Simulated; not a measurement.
# ZnH2, r2SCAN: a self-consistent calculation at fixed positions

Program: an electronic-structure code (development build), plane waves with its own PAW datasets. The system is an isolated atom, molecule or cluster in a periodic box.

## Input

Lengths are in Å, energies in eV and positions fractional. Keys for the starting density, mixing and convergence are left out.

```yaml
crystal:
  lattice:
    - [11.911515, 0.0, 0.0]
    - [0.0, 9.718605, 0.0]
    - [0.0, 0.0, 9.69223]
  atoms:
    - { symbol: Zn, position: [0.496746363, 0.497845852, 0.500344085] }
    - { symbol: H, position: [0.616979639, 0.469445206, 0.52927731] }
    - { symbol: H, position: [0.383020361, 0.530554794, 0.47072269] }
kpoints:
  mp_grid: { grid: [1, 1, 1], shift: [0.0, 0.0, 0.0] }
magnetization:
  spin_polarized: false
scf:
  occupations: { method: fermi_dirac }
  lower_state_search: "off"
hamiltonian:
  pseudopotentials: { kind: paw }
  xc: r2scan
basis:
  ecutwfc: 500
```

## Result

- Free energy: -3356.0399 eV per cell, -1118.6800 eV per atom (its zero depends on the PAW datasets)
- Energy extrapolated to zero smearing: -3356.0399 eV per cell
- Valence electrons: 14
- k-points at the start of the run: 1
- Spin: not polarised

Electrons near each atom are the smooth valence density's integral over a sphere (radii in Å: Zn 1.40, H 0.66). The spheres may overlap, only waves up to 11 Å⁻¹ are summed, and the values aren't ionic charges.

| Atom | Electrons |
|---|---|
| Zn 1 | 11.49 |
| H 2 | 0.70 |
| H 3 | 0.73 |

Long-wave Fourier components of the smooth valence density, as its integral over the cell times exp(-iG·r), in electrons:

| h k l | d, Å | Re | Im |
|---|---|---|---|
| 1 0 0 | 11.912 | -13.0 | -0.23 |
| 0 1 0 | 9.719 | -13.4 | -0.15 |
| 0 0 1 | 9.692 | -13.4 | 0.02 |
| 1 1 0 | 7.530 | 12.8 | 0.37 |
| 1 -1 0 | 7.530 | 12.2 | 0.07 |
| 1 0 1 | 7.518 | 12.2 | 0.20 |
| 1 0 -1 | 7.518 | 12.8 | 0.24 |
| 0 1 1 | 6.863 | 13.0 | 0.12 |
| 0 1 -1 | 6.863 | 12.8 | 0.17 |
| 2 0 0 | 5.956 | 10.7 | 0.42 |
| 1 1 1 | 5.946 | -12.1 | -0.33 |
| 1 1 -1 | 5.946 | -12.5 | -0.38 |
| 1 -1 1 | 5.946 | -11.5 | -0.05 |
| 1 -1 -1 | 5.946 | -12.1 | -0.10 |

This state isn't known to be the ground state.
